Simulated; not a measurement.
# NdCd5, revPBE: a self-consistent calculation at fixed positions

Program: an electronic-structure code (development build), plane waves with its own PAW datasets. The cell is a known structure type with other elements put in, at an estimated volume. It was generated, and needn't be a real material.

## Input

Lengths are in Å, energies in eV and positions fractional. Keys for the starting density, mixing and convergence are left out.

```yaml
crystal:
  lattice:
    - [3.076752, 5.329089, 0.0]
    - [-3.076752, 5.329089, 0.0]
    - [0.0, 0.0, 4.83148]
  atoms:
    - { symbol: Nd, position: [0.0, 0.0, 0.0] }
    - { symbol: Cd, position: [0.5, 0.5, 0.5] }
    - { symbol: Cd, position: [0.5, 0.0, 0.5] }
    - { symbol: Cd, position: [0.0, 0.5, 0.5] }
    - { symbol: Cd, position: [0.3333, 0.3334, 0.0] }
    - { symbol: Cd, position: [0.6666, 0.6667, 0.0] }
kpoints:
  mp_grid: { grid: [4, 4, 4], shift: [0.0, 0.0, 0.5] }
magnetization:
  spin_polarized: false
scf:
  occupations: { method: fermi_dirac, width: 0.0161 }
  lower_state_search: "off"
hamiltonian:
  pseudopotentials: { kind: paw }
  xc: revpbe
basis:
  ecutwfc: 420
```

## Result

- Free energy: -48638.6005 eV per cell, -8106.4334 eV per atom (its zero depends on the PAW datasets)
- Energy extrapolated to zero smearing: -48638.5797 eV per cell
- Valence electrons: 114
- k-points at the start of the run: 14
- Spin: not polarised

Electrons near each atom are the smooth valence density's integral over a sphere (radii in Å: Nd 1.40, Cd 1.40). The spheres may overlap, only waves up to 11 Å⁻¹ are summed, and the values aren't ionic charges.

| Atom | Electrons |
|---|---|
| Nd 1 | 11.41 |
| Cd 2 | 18.72 |
| Cd 3 | 18.72 |
| Cd 4 | 18.72 |
| Cd 5 | 18.74 |
| Cd 6 | 18.74 |

Long-wave Fourier components of the smooth valence density, as its integral over the cell times exp(-iG·r), in electrons:

| h k l | d, Å | Re | Im |
|---|---|---|---|
| 0 1 0 | 5.329 | -24.2 | 0.01 |
| 1 0 0 | 5.329 | -24.2 | -0.01 |
| 1 1 0 | 5.329 | -24.2 | 0.00 |
| 0 0 1 | 4.832 | -6.96 | 0.00 |
| 0 1 1 | 3.579 | 7.85 | 0.00 |
| 0 1 -1 | 3.579 | 7.85 | 0.00 |
| 1 0 1 | 3.579 | 7.85 | 0.00 |
| 1 0 -1 | 3.579 | 7.85 | 0.00 |
| 1 1 1 | 3.579 | 7.86 | 0.00 |
| 1 1 -1 | 3.579 | 7.86 | 0.00 |
| 1 -1 0 | 3.077 | 20.3 | 0.02 |
| 1 2 0 | 3.077 | 20.3 | -0.01 |
| 2 1 0 | 3.077 | 20.3 | 0.01 |
| 0 2 0 | 2.664 | 30.2 | 0.01 |

A later search on this cell and these settings reached a state 5.6 meV per atom lower, so the state above isn't the ground state.
